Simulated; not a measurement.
# I2Zn2O8H2, r2SCAN: a self-consistent calculation at fixed positions

Program: an electronic-structure code (development build), plane waves with its own PAW datasets. The cell is a crystal's, with a point defect. It was generated, and needn't be a real material.

## Input

Lengths are in Å, energies in eV and positions fractional. Keys for the starting density, mixing and convergence are left out.

```yaml
crystal:
  lattice:
    - [4.667151, -0.001831, 0.003852]
    - [2.335775, -5.604743, 0.008517]
    - [-0.003118, 0.007424, -6.31514]
  atoms:
    - { symbol: I, position: [0.765597, 0.388015, 0.646182] }
    - { symbol: I, position: [0.15951, 0.609199, 0.143039] }
    - { symbol: Zn, position: [0.462774, 0.002252, 0.90064] }
    - { symbol: O, position: [0.452165, 0.011677, 0.40203] }
    - { symbol: O, position: [0.69524, 0.111579, 0.641956] }
    - { symbol: O, position: [0.822265, 0.880018, 0.145509] }
    - { symbol: O, position: [0.039596, 0.312613, 0.438748] }
    - { symbol: O, position: [0.348032, 0.694666, 0.923299] }
    - { symbol: O, position: [0.573769, 0.31547, 0.428601] }
    - { symbol: Zn, position: [0.889737, 0.677219, 0.919716] }
    - { symbol: O, position: [0.212473, 0.174409, 0.154244] }
    - { symbol: O, position: [0.382658, 0.828053, 0.643818] }
    - { symbol: H, position: [0.021732, 0.338401, 0.137685] }
    - { symbol: H, position: [0.347993, 0.674716, 0.641296] }
kpoints:
  mp_grid: { grid: [4, 3, 3], shift: [0.0, 0.5, 0.0] }
magnetization:
  spin_polarized: false
scf:
  occupations: { method: fermi_dirac }
  lower_state_search: "off"
hamiltonian:
  pseudopotentials: { kind: paw }
  xc: r2scan
basis:
  ecutwfc: 500
```

## Result

- Free energy: -26250.0422 eV per cell, -1875.0030 eV per atom (its zero depends on the PAW datasets)
- Energy extrapolated to zero smearing: -26249.9463 eV per cell
- Valence electrons: 108
- k-points at the start of the run: 19
- Spin: not polarised

Electrons near each atom are the smooth valence density's integral over a sphere (radii in Å: I 1.40, Zn 1.40, O 0.95, H 0.66). The spheres may overlap, only waves up to 11 Å⁻¹ are summed, and the values aren't ionic charges.

| Atom | Electrons |
|---|---|
| I 1 | 16.44 |
| I 2 | 16.58 |
| Zn 3 | 11.54 |
| O 4 | 5.22 |
| O 5 | 5.68 |
| O 6 | 5.85 |
| O 7 | 5.75 |
| O 8 | 5.83 |
| O 9 | 5.74 |
| Zn 10 | 13.26 |
| O 11 | 5.70 |
| O 12 | 5.73 |
| H 13 | 0.92 |
| H 14 | 1.00 |

Long-wave Fourier components of the smooth valence density, as its integral over the cell times exp(-iG·r), in electrons:

| h k l | d, Å | Re | Im |
|---|---|---|---|
| 0 0 1 | 6.315 | 8.09 | 6.10 |
| 0 1 0 | 5.604 | -3.74 | 3.97 |
| 1 1 0 | 4.310 | -11.1 | 1.44 |
| 1 0 0 | 4.307 | -3.13 | 1.46 |
| 0 1 -1 | 4.196 | 2.31 | 27.1 |
| 0 1 1 | 4.187 | 0.54 | 30.1 |
| 1 1 -1 | 3.563 | -32.1 | 9.35 |
| 1 0 -1 | 3.559 | 26.3 | -1.37 |
| 1 0 1 | 3.558 | -8.77 | -24.8 |
| 1 1 1 | 3.556 | 0.55 | 21.9 |
| 0 0 2 | 3.158 | 7.52 | -8.48 |
| 1 2 0 | 2.918 | -29.5 | -5.14 |
| 1 -1 0 | 2.916 | -29.4 | -6.45 |
| 0 2 0 | 2.802 | -2.60 | -3.48 |

This state isn't known to be the ground state.
